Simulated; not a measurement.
# O4AsGe, PBE: a self-consistent calculation at fixed positions

Program: an electronic-structure code (development build), plane waves with its own PAW datasets. The cell is a known structure type with other elements put in, at an estimated volume. It was generated, and needn't be a real material.

## Input

Lengths are in Å, energies in eV and positions fractional. Keys for the starting density, mixing and convergence are left out.

```yaml
crystal:
  lattice:
    - [0.0, 4.799834, 0.0]
    - [4.799834, 0.0, 0.0]
    - [2.399917, 2.399917, -3.661806]
  atoms:
    - { symbol: O, position: [0.40589, 0.29022, 0.73524] }
    - { symbol: O, position: [0.70978, 0.14113, 0.26476] }
    - { symbol: O, position: [0.85887, 0.97454, 0.73524] }
    - { symbol: O, position: [0.02546, 0.59411, 0.26476] }
    - { symbol: As, position: [0.0, 0.0, 0.0] }
    - { symbol: Ge, position: [0.75, 0.25, 0.5] }
kpoints:
  mp_grid: { grid: [5, 5, 5], shift: [0.0, 0.0, 0.0] }
magnetization:
  spin_polarized: false
scf:
  occupations: { method: fermi_dirac }
  lower_state_search: "off"
hamiltonian:
  pseudopotentials: { kind: paw }
  xc: pbe
basis:
  ecutwfc: 420
```

## Result

- Free energy: -11414.4052 eV per cell, -1902.4009 eV per atom (its zero depends on the PAW datasets)
- Energy extrapolated to zero smearing: -11414.3581 eV per cell
- Valence electrons: 53
- k-points at the start of the run: 21
- Spin: not polarised

Electrons near each atom are the smooth valence density's integral over a sphere (radii in Å: O 0.95, As 1.40, Ge 1.40). The spheres may overlap, only waves up to 11 Å⁻¹ are summed, and the values aren't ionic charges.

| Atom | Electrons |
|---|---|
| O 1 | 5.98 |
| O 2 | 5.98 |
| O 3 | 5.98 |
| O 4 | 5.98 |
| As 5 | 15.52 |
| Ge 6 | 17.76 |

Long-wave Fourier components of the smooth valence density, as its integral over the cell times exp(-iG·r), in electrons:

| h k l | d, Å | Re | Im |
|---|---|---|---|
| 0 1 0 | 4.014 | 14.1 | -16.1 |
| 0 1 1 | 4.014 | 14.1 | 16.1 |
| 1 0 0 | 4.014 | 14.1 | 16.1 |
| 1 0 1 | 4.014 | 14.1 | -16.1 |
| 0 0 1 | 3.662 | -1.35 | 0.00 |
| 1 1 1 | 3.394 | -1.11 | 0.00 |
| 1 -1 0 | 3.394 | -1.11 | 0.00 |
| 1 1 0 | 2.489 | 17.3 | 13.0 |
| 1 1 2 | 2.489 | 17.3 | -13.0 |
| 1 -1 1 | 2.489 | 17.3 | 13.0 |
| 1 -1 -1 | 2.489 | 17.3 | -13.0 |
| 0 2 1 | 2.400 | 6.60 | 0.00 |
| 2 0 1 | 2.400 | 6.60 | 0.00 |
| 0 1 2 | 2.176 | 5.55 | -4.93 |

This state isn't known to be the ground state.
